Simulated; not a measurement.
# NiO2Ag2, PBE0: a self-consistent calculation at fixed positions

Program: an electronic-structure code (development build), plane waves with its own PAW datasets. The cell is strained, with displaced atoms. It was generated, and needn't be a real material.

## Input

Lengths are in Å, energies in eV and positions fractional. Keys for the starting density, mixing and convergence are left out.

```yaml
crystal:
  lattice:
    - [-0.014532, 2.848796, -0.031473]
    - [2.470453, -1.436984, 0.004672]
    - [-0.793124, 1.515301, -7.811836]
  atoms:
    - { symbol: Ni, position: [0.951453, 0.973066, 0.995848], spin: 2.0 }
    - { symbol: O, position: [0.360211, 0.620211, 0.86424], spin: 0.0 }
    - { symbol: O, position: [0.604247, 0.291526, 0.13819], spin: 0.0 }
    - { symbol: Ag, position: [0.812703, 0.269839, 0.654219], spin: 0.0 }
    - { symbol: Ag, position: [0.23698, 0.839188, 0.365416], spin: 0.0 }
kpoints:
  mp_grid: { grid: [7, 7, 3], shift: [0, 0, 0] }
magnetization:
  spin_polarized: true
scf:
  occupations: { method: fermi_dirac }
hamiltonian:
  pseudopotentials: { kind: paw }
  xc: pbe0
basis:
  ecutwfc: 420
```

## Result

- Free energy: -22155.7849 eV per cell, -4431.1570 eV per atom (its zero depends on the PAW datasets)
- Energy extrapolated to zero smearing: -22155.7811 eV per cell
- Valence electrons: 68
- k-points at the start of the run: 74
- Spin: collinear
- Total spin moment of the cell: about 1.2 μB

Electrons near each atom are the smooth valence density's integral over a sphere (radii in Å: Ni 1.38, O 0.95, Ag 1.40). The spheres may overlap, only waves up to 11 Å⁻¹ are summed, and the values aren't ionic charges. The spin moments are the program's own, from other spheres that don't overlap.

| Atom | Electrons | Spin moment, μB |
|---|---|---|
| Ni 1 | 18.51 | 1.11 |
| O 2 | 5.77 | 0.03 |
| O 3 | 5.73 | -0.04 |
| Ag 4 | 18.23 | 0.00 |
| Ag 5 | 18.18 | -0.01 |

Long-wave Fourier components of the smooth valence density, as the integral over the cell of the density times exp(-iG·r), in electrons:

| h k l | d, Å | Re | Im |
|---|---|---|---|
| 0 0 1 | 7.798 | 2.75 | 1.73 |
| 0 0 2 | 3.899 | 6.43 | 1.64 |
| 0 0 3 | 2.599 | 25.8 | -2.63 |
| 1 -1 1 | 2.467 | 9.64 | 3.69 |
| 0 1 0 | 2.452 | 12.5 | -0.58 |
| 1 0 0 | 2.435 | 11.0 | 2.22 |
| 1 -1 0 | 2.416 | -8.38 | -1.60 |
| 1 0 1 | 2.414 | -6.95 | 8.04 |
| 0 1 -1 | 2.406 | -4.09 | 7.62 |
| 1 -1 2 | 2.293 | 17.6 | 4.18 |
| 0 1 1 | 2.277 | 16.1 | -4.54 |
| 1 0 -1 | 2.244 | 16.0 | 1.19 |
| 1 0 2 | 2.195 | 32.0 | -0.23 |
| 1 -1 -1 | 2.176 | 31.4 | 4.75 |

This state isn't known to be the ground state.
